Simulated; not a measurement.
# BiNaF6, a composed functional: a self-consistent calculation at fixed positions

Program: an electronic-structure code (development build), plane waves with its own PAW datasets. The cell matches entry 1527497 of the Crystallography Open Database, at 1.034 times its volume per atom.

## Input

Lengths are in Å, energies in eV and positions fractional. Keys for the starting density, mixing and convergence are left out.

```yaml
crystal:
  lattice:
    - [5.529361, 0.0, 0.0]
    - [-2.76468, 4.78857, 0.0]
    - [0.0, -3.192377, 5.110037]
  atoms:
    - { symbol: Bi, position: [0.0, 0.0, 0.0] }
    - { symbol: Na, position: [0.5, 0.0, 0.5] }
    - { symbol: F, position: [0.399, 0.214, 0.24] }
    - { symbol: F, position: [0.026, 0.425, 0.24] }
    - { symbol: F, position: [0.815, 0.841, 0.24] }
    - { symbol: F, position: [0.601, 0.786, 0.76] }
    - { symbol: F, position: [0.974, 0.575, 0.76] }
    - { symbol: F, position: [0.185, 0.159, 0.76] }
kpoints:
  mp_grid: { grid: [4, 5, 4], shift: [0.0, 0.5, 0.0] }
magnetization:
  spin_polarized: false
scf:
  occupations: { method: fermi_dirac }
  lower_state_search: "off"
hamiltonian:
  pseudopotentials: { kind: paw }
  xc: { exchange: { pbe: 0.38, slater: 0.62 }, correlation: pbe }
total_charge: -1
basis:
  ecutwfc: 420
```

## Result

- Free energy: -18368.1951 eV per cell, -2296.0244 eV per atom (its zero depends on the PAW datasets)
- Energy extrapolated to zero smearing: -18368.1411 eV per cell
- Valence electrons: 67
- k-points at the start of the run: 42
- Spin: not polarised

Electrons near each atom are the smooth valence density's integral over a sphere (radii in Å: Bi 1.40, Na 1.40, F 0.96). The spheres may overlap, only waves up to 11 Å⁻¹ are summed, and the values aren't ionic charges.

| Atom | Electrons |
|---|---|
| Bi 1 | 13.34 |
| Na 2 | 8.17 |
| F 3 | 6.69 |
| F 4 | 6.69 |
| F 5 | 6.69 |
| F 6 | 6.69 |
| F 7 | 6.69 |
| F 8 | 6.69 |

Long-wave Fourier components of the smooth valence density, as its integral over the cell times exp(-iG·r), in electrons:

| h k l | d, Å | Re | Im |
|---|---|---|---|
| 0 0 1 | 5.110 | 6.05 | 0.00 |
| 1 0 0 | 4.571 | 10.6 | 0.00 |
| 1 -1 0 | 4.571 | 10.6 | 0.00 |
| 0 1 -1 | 4.571 | 10.6 | 0.00 |
| 1 0 -1 | 4.061 | 15.7 | 0.00 |
| 1 -1 1 | 4.061 | 15.7 | 0.00 |
| 0 1 0 | 4.061 | 15.7 | 0.00 |
| 0 1 -2 | 2.992 | 16.6 | 0.00 |
| 1 0 1 | 2.992 | 16.6 | 0.00 |
| 1 -1 -1 | 2.992 | 16.6 | 0.00 |
| 2 -1 0 | 2.765 | -0.20 | 0.00 |
| 1 1 -1 | 2.765 | -0.20 | 0.00 |
| 1 -2 1 | 2.765 | -0.20 | 0.00 |
| 0 1 1 | 2.582 | -5.60 | 0.00 |

This state isn't known to be the ground state.
